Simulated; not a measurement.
# IrC2S4, r2SCAN: a self-consistent calculation at fixed positions

Program: an electronic-structure code (development build), plane waves with its own PAW datasets. The cell is a known structure type with other elements put in, then strained and with its atoms displaced. It was generated, and needn't be a real material.

## Input

Lengths are in Å, energies in eV and positions fractional. Keys for the starting density, mixing and convergence are left out.

```yaml
crystal:
  lattice:
    - [-0.024566, 3.353408, 0.045913]
    - [5.858958, -0.042666, -0.003005]
    - [-2.838267, 1.62254, -5.415638]
  atoms:
    - { symbol: Ir, position: [0.520314, 0.488819, 0.03934] }
    - { symbol: C, position: [0.232559, 0.804963, 0.528895] }
    - { symbol: C, position: [0.746117, 0.196831, 0.44888] }
    - { symbol: S, position: [0.887797, 0.487512, 0.28701] }
    - { symbol: S, position: [0.165333, 0.533032, 0.765994] }
    - { symbol: S, position: [0.378876, 0.946093, 0.236054] }
    - { symbol: S, position: [0.581347, 0.04772, 0.766246] }
kpoints:
  mp_grid: { grid: [6, 4, 4], shift: [0.5, 0.0, 0.0] }
magnetization:
  spin_polarized: false
scf:
  occupations: { method: fermi_dirac }
  lower_state_search: "off"
hamiltonian:
  pseudopotentials: { kind: paw }
  xc: r2scan
basis:
  ecutwfc: 500
```

## Result

- Free energy: -16066.0808 eV per cell, -2295.1544 eV per atom (its zero depends on the PAW datasets)
- Energy extrapolated to zero smearing: -16066.0354 eV per cell
- Valence electrons: 49
- k-points at the start of the run: 48
- Spin: not polarised

Electrons near each atom are the smooth valence density's integral over a sphere (radii in Å: Ir 1.40, C 1.06, S 1.32). The spheres may overlap, only waves up to 11 Å⁻¹ are summed, and the values aren't ionic charges.

| Atom | Electrons |
|---|---|
| Ir 1 | 16.33 |
| C 2 | 3.20 |
| C 3 | 3.17 |
| S 4 | 5.55 |
| S 5 | 5.25 |
| S 6 | 5.27 |
| S 7 | 5.25 |

Long-wave Fourier components of the smooth valence density, as its integral over the cell times exp(-iG·r), in electrons:

| h k l | d, Å | Re | Im |
|---|---|---|---|
| 0 0 1 | 5.439 | 7.72 | -3.71 |
| 0 1 0 | 5.199 | -12.2 | -0.27 |
| 0 1 -1 | 5.116 | -13.9 | -4.12 |
| 1 0 0 | 3.228 | -11.2 | 0.16 |
| 1 0 1 | 3.179 | -8.70 | 2.20 |
| 0 1 1 | 3.110 | -10.8 | 1.81 |
| 0 1 -2 | 3.057 | -9.33 | -4.18 |
| 0 2 -1 | 2.929 | 8.64 | 3.26 |
| 1 -1 1 | 2.927 | 7.96 | -3.05 |
| 1 1 0 | 2.892 | 8.34 | -0.10 |
| 0 0 2 | 2.719 | 3.17 | -2.43 |
| 1 -1 0 | 2.615 | -1.48 | -1.96 |
| 0 2 0 | 2.599 | 12.3 | 0.89 |
| 1 1 -1 | 2.568 | 10.7 | 1.83 |

This state isn't known to be the ground state.
